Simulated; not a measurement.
# PrS2Rb, a composed functional: a self-consistent calculation at fixed positions

Program: an electronic-structure code (development build), plane waves with its own PAW datasets. The cell is strained, with displaced atoms. It was generated, and needn't be a real material.

## Input

Lengths are in Å, energies in eV and positions fractional. Keys for the starting density, mixing and convergence are left out.

```yaml
crystal:
  lattice:
    - [4.106759, -0.025477, -0.036466]
    - [-2.075443, 3.576733, 0.00107]
    - [-2.126671, 1.164903, 7.516553]
  atoms:
    - { symbol: Pr, position: [0.492598, 0.504212, 0.507793] }
    - { symbol: S, position: [0.244078, 0.77282, 0.695984] }
    - { symbol: S, position: [0.765641, 0.225821, 0.300465] }
    - { symbol: Rb, position: [0.999524, 0.004584, 0.999918] }
kpoints:
  mp_grid: { grid: [5, 5, 3], shift: [0.0, 0.0, 0.0] }
magnetization:
  spin_polarized: false
scf:
  occupations: { method: fermi_dirac }
  lower_state_search: standard
hamiltonian:
  pseudopotentials: { kind: paw }
  xc: { exchange: r2scan, correlation: pbe }
basis:
  ecutwfc: 500
```

## Result

- Free energy: -12044.3371 eV per cell, -3011.0843 eV per atom (its zero depends on the PAW datasets)
- Energy extrapolated to zero smearing: -12044.2176 eV per cell
- Valence electrons: 34
- k-points at the start of the run: 38
- Spin: not polarised

Electrons near each atom are the smooth valence density's integral over a sphere (radii in Å: Pr 1.40, S 1.32, Rb 1.40). The spheres may overlap, only waves up to 11 Å⁻¹ are summed, and the values aren't ionic charges.

| Atom | Electrons |
|---|---|
| Pr 1 | 10.39 |
| S 2 | 5.48 |
| S 3 | 5.43 |
| Rb 4 | 7.50 |

Long-wave Fourier components of the smooth valence density, as its integral over the cell times exp(-iG·r), in electrons:

| h k l | d, Å | Re | Im |
|---|---|---|---|
| 0 0 1 | 7.503 | -6.82 | 0.48 |
| 0 0 2 | 3.751 | 6.63 | -0.84 |
| 1 -1 -1 | 3.539 | -0.92 | -0.72 |
| 0 1 0 | 3.525 | -0.72 | 0.04 |
| 1 0 0 | 3.485 | -1.24 | -0.32 |
| 1 -1 0 | 3.399 | 4.94 | 0.87 |
| 1 0 -1 | 3.395 | 4.99 | 0.91 |
| 0 1 1 | 3.388 | 4.88 | -0.73 |
| 1 -1 -2 | 3.034 | 14.9 | 0.80 |
| 0 1 -1 | 3.024 | 14.8 | -0.03 |
| 1 0 1 | 2.969 | 14.6 | -0.10 |
| 1 0 -2 | 2.810 | 1.42 | -0.88 |
| 1 -1 1 | 2.786 | 1.17 | -0.07 |
| 0 1 2 | 2.781 | 1.07 | 0.59 |

This state isn't known to be the ground state.
